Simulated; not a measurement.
# Bi2Cd2Br2S4, a composed functional: a self-consistent calculation at fixed positions

Program: an electronic-structure code (development build), plane waves with its own PAW datasets. The cell is a crystal's, with a point defect. It was generated, and needn't be a real material. It carries a charge of +1 e.

## Input

Lengths are in Å, energies in eV and positions fractional. Keys for the starting density, mixing and convergence are left out.

```yaml
crystal:
  lattice:
    - [0.013532, 4.014498, -0.007175]
    - [6.542291, -1.985364, -0.020226]
    - [0.215809, 0.01774, -9.716787]
  atoms:
    - { symbol: Bi, position: [0.237977, 0.536953, 0.323368] }
    - { symbol: Bi, position: [0.699245, 0.398038, 0.675626] }
    - { symbol: Cd, position: [0.985734, 0.00864, 0.518613] }
    - { symbol: Br, position: [0.979159, 0.004066, 0.990287] }
    - { symbol: Br, position: [0.623476, 0.266445, 0.053902] }
    - { symbol: Cd, position: [0.406145, 0.787396, 0.925664] }
    - { symbol: S, position: [0.849203, 0.875358, 0.261984] }
    - { symbol: S, position: [0.012303, 0.183414, 0.741676] }
    - { symbol: S, position: [0.436484, 0.744256, 0.535276] }
    - { symbol: S, position: [0.718142, 0.264232, 0.462676] }
kpoints:
  mp_grid: { grid: [5, 3, 2], shift: [0.5, 0.0, 0.5] }
magnetization:
  spin_polarized: false
scf:
  occupations: { method: fermi_dirac, width: 0.1462 }
  lower_state_search: "off"
hamiltonian:
  pseudopotentials: { kind: paw }
  xc: { exchange: r2scan, correlation: pbe }
total_charge: 1
basis:
  ecutwfc: 500
```

## Result

- Free energy: -50569.0071 eV per cell, -5056.9007 eV per atom (its zero depends on the PAW datasets)
- Energy extrapolated to zero smearing: -50568.8986 eV per cell
- Valence electrons: 107
- k-points at the start of the run: 15
- Spin: not polarised

Electrons near each atom are the smooth valence density's integral over a sphere (radii in Å: Bi 1.40, Cd 1.40, Br 1.40, S 1.32). The spheres may overlap, only waves up to 11 Å⁻¹ are summed, and the values aren't ionic charges.

| Atom | Electrons |
|---|---|
| Bi 1 | 12.52 |
| Bi 2 | 12.95 |
| Cd 3 | 18.82 |
| Br 4 | 6.15 |
| Br 5 | 6.07 |
| Cd 6 | 18.56 |
| S 7 | 5.07 |
| S 8 | 5.55 |
| S 9 | 5.35 |
| S 10 | 5.60 |

Long-wave Fourier components of the smooth valence density, as the integral over the cell of the density times exp(-iG·r), in electrons:

| h k l | d, Å | Re | Im |
|---|---|---|---|
| 0 0 1 | 9.716 | -13.4 | 8.87 |
| 0 1 0 | 6.547 | 9.98 | 4.87 |
| 0 1 1 | 5.495 | 5.79 | 17.3 |
| 0 1 -1 | 5.365 | -4.28 | 7.81 |
| 0 0 2 | 4.858 | 20.9 | 7.09 |
| 0 1 2 | 3.950 | 7.94 | 6.86 |
| 0 1 -2 | 3.854 | 45.4 | 8.63 |
| 1 0 0 | 3.845 | 2.91 | 0.81 |
| 1 -1 0 | 3.831 | -0.12 | 16.1 |
| 1 0 1 | 3.589 | -27.9 | -12.6 |
| 1 -1 -1 | 3.569 | -22.8 | 5.59 |
| 1 0 -1 | 3.562 | -12.7 | -2.74 |
| 1 -1 1 | 3.559 | -9.99 | -1.17 |
| 0 2 0 | 3.273 | 3.42 | 11.1 |

This state isn't known to be the ground state.
